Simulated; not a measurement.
# SiF4, PBE: a self-consistent calculation at fixed positions

Program: an electronic-structure code (development build), plane waves with its own PAW datasets. The cell is strained, with displaced atoms. It was generated, and needn't be a real material.

## Input

Lengths are in Å, energies in eV and positions fractional. Keys for the starting density, mixing and convergence are left out.

```yaml
crystal:
  lattice:
    - [-2.692336, 2.755096, 2.689361]
    - [2.70216, -2.67222, 2.616309]
    - [2.658162, 2.638046, -2.606485]
  atoms:
    - { symbol: Si, position: [0.009015, 0.997994, 0.004188] }
    - { symbol: F, position: [0.343049, 0.344325, 0.348597] }
    - { symbol: F, position: [0.656491, 0.003602, 0.999679] }
    - { symbol: F, position: [0.999414, 0.989066, 0.656918] }
    - { symbol: F, position: [0.004, 0.653366, 0.008254] }
kpoints:
  mp_grid: { grid: [5, 5, 5], shift: [0.5, 0.0, 0.0] }
magnetization:
  spin_polarized: false
scf:
  occupations: { method: fermi_dirac }
  lower_state_search: "off"
hamiltonian:
  pseudopotentials: { kind: paw }
  xc: pbe
basis:
  ecutwfc: 420
```

## Result

- Free energy: -3873.7370 eV per cell, -774.7474 eV per atom (its zero depends on the PAW datasets)
- Energy extrapolated to zero smearing: -3873.7370 eV per cell
- Valence electrons: 32
- k-points at the start of the run: 63
- Spin: not polarised

Electrons near each atom are the smooth valence density's integral over a sphere (radii in Å: Si 1.40, F 0.96). The spheres may overlap, only waves up to 11 Å⁻¹ are summed, and the values aren't ionic charges.

| Atom | Electrons |
|---|---|
| Si 1 | 7.88 |
| F 2 | 6.79 |
| F 3 | 6.75 |
| F 4 | 6.81 |
| F 5 | 6.79 |

Long-wave Fourier components of the smooth valence density, as its integral over the cell times exp(-iG·r), in electrons:

| h k l | d, Å | Re | Im |
|---|---|---|---|
| 1 0 0 | 3.841 | 6.82 | -0.21 |
| 1 -1 0 | 3.825 | 6.43 | -0.35 |
| 0 1 0 | 3.778 | 6.61 | 0.25 |
| 0 0 1 | 3.777 | 6.59 | -0.21 |
| 1 0 -1 | 3.763 | 6.76 | 0.32 |
| 0 1 -1 | 3.723 | 6.71 | -0.41 |
| 1 -1 1 | 2.695 | -11.0 | 0.42 |
| 1 -1 -1 | 2.680 | -11.1 | -0.05 |
| 1 1 -1 | 2.652 | -10.2 | -0.36 |
| 2 -1 0 | 2.224 | -2.06 | -11.8 |
| 1 0 1 | 2.208 | -1.84 | 11.2 |
| 2 -1 -1 | 2.204 | -2.13 | -11.2 |
| 2 0 -1 | 2.199 | -1.75 | -11.6 |
| 1 1 0 | 2.196 | -1.82 | 11.8 |

This state isn't known to be the ground state.
